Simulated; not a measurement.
# AgLu, a composed functional: a self-consistent calculation at fixed positions

Program: an electronic-structure code (development build), plane waves with its own PAW datasets. The cell is a known structure type with other elements put in, then strained and with its atoms displaced. It was generated, and needn't be a real material.

## Input

Lengths are in Å, energies in eV and positions fractional. Keys for the starting density, mixing and convergence are left out.

```yaml
crystal:
  lattice:
    - [3.485479, 0.004569, 0.004042]
    - [0.004569, 3.493349, 0.001438]
    - [0.004042, 0.001438, 3.48463]
  atoms:
    - { symbol: Ag, position: [0.106197, 0.000455, 0.027385] }
    - { symbol: Lu, position: [0.503826, 0.395972, 0.486825] }
kpoints:
  mp_grid: { grid: [5, 5, 5], shift: [0.0, 0.0, 0.0] }
magnetization:
  spin_polarized: false
scf:
  occupations: { method: fermi_dirac, width: 0.0523 }
  lower_state_search: "off"
hamiltonian:
  pseudopotentials: { kind: paw }
  xc: { exchange: r2scan, correlation: pbe }
basis:
  ecutwfc: 500
```

## Result

- Free energy: -22344.9334 eV per cell, -11172.4667 eV per atom (its zero depends on the PAW datasets)
- Energy extrapolated to zero smearing: -22344.9296 eV per cell
- Valence electrons: 44
- k-points at the start of the run: 63
- Spin: not polarised

Electrons near each atom are the smooth valence density's integral over a sphere (radii in Å: Ag 1.40, Lu 1.40). The spheres may overlap, only waves up to 11 Å⁻¹ are summed, and the values aren't ionic charges.

| Atom | Electrons |
|---|---|
| Ag 1 | 18.33 |
| Lu 2 | 22.96 |

Long-wave Fourier components of the smooth valence density, as its integral over the cell times exp(-iG·r), in electrons:

| h k l | d, Å | Re | Im |
|---|---|---|---|
| 0 1 0 | 3.493 | -0.78 | -11.4 |
| 1 0 0 | 3.486 | -7.62 | -8.22 |
| 0 0 1 | 3.485 | -4.76 | -3.94 |
| 1 1 0 | 2.471 | 20.5 | 2.26 |
| 0 1 1 | 2.468 | 21.6 | 8.25 |
| 1 0 1 | 2.467 | 22.1 | -7.03 |
| 0 1 -1 | 2.466 | 23.2 | 9.93 |
| 1 -1 0 | 2.464 | 20.1 | -16.0 |
| 1 0 -1 | 2.461 | 24.3 | -6.65 |
| 1 1 1 | 2.018 | -4.17 | -14.6 |
| 1 1 -1 | 2.013 | -3.60 | -10.6 |
| 1 -1 1 | 2.013 | -4.98 | 0.96 |
| 1 -1 -1 | 2.011 | -1.89 | 4.84 |
| 0 2 0 | 1.747 | 9.55 | 10.3 |

This state isn't known to be the ground state.
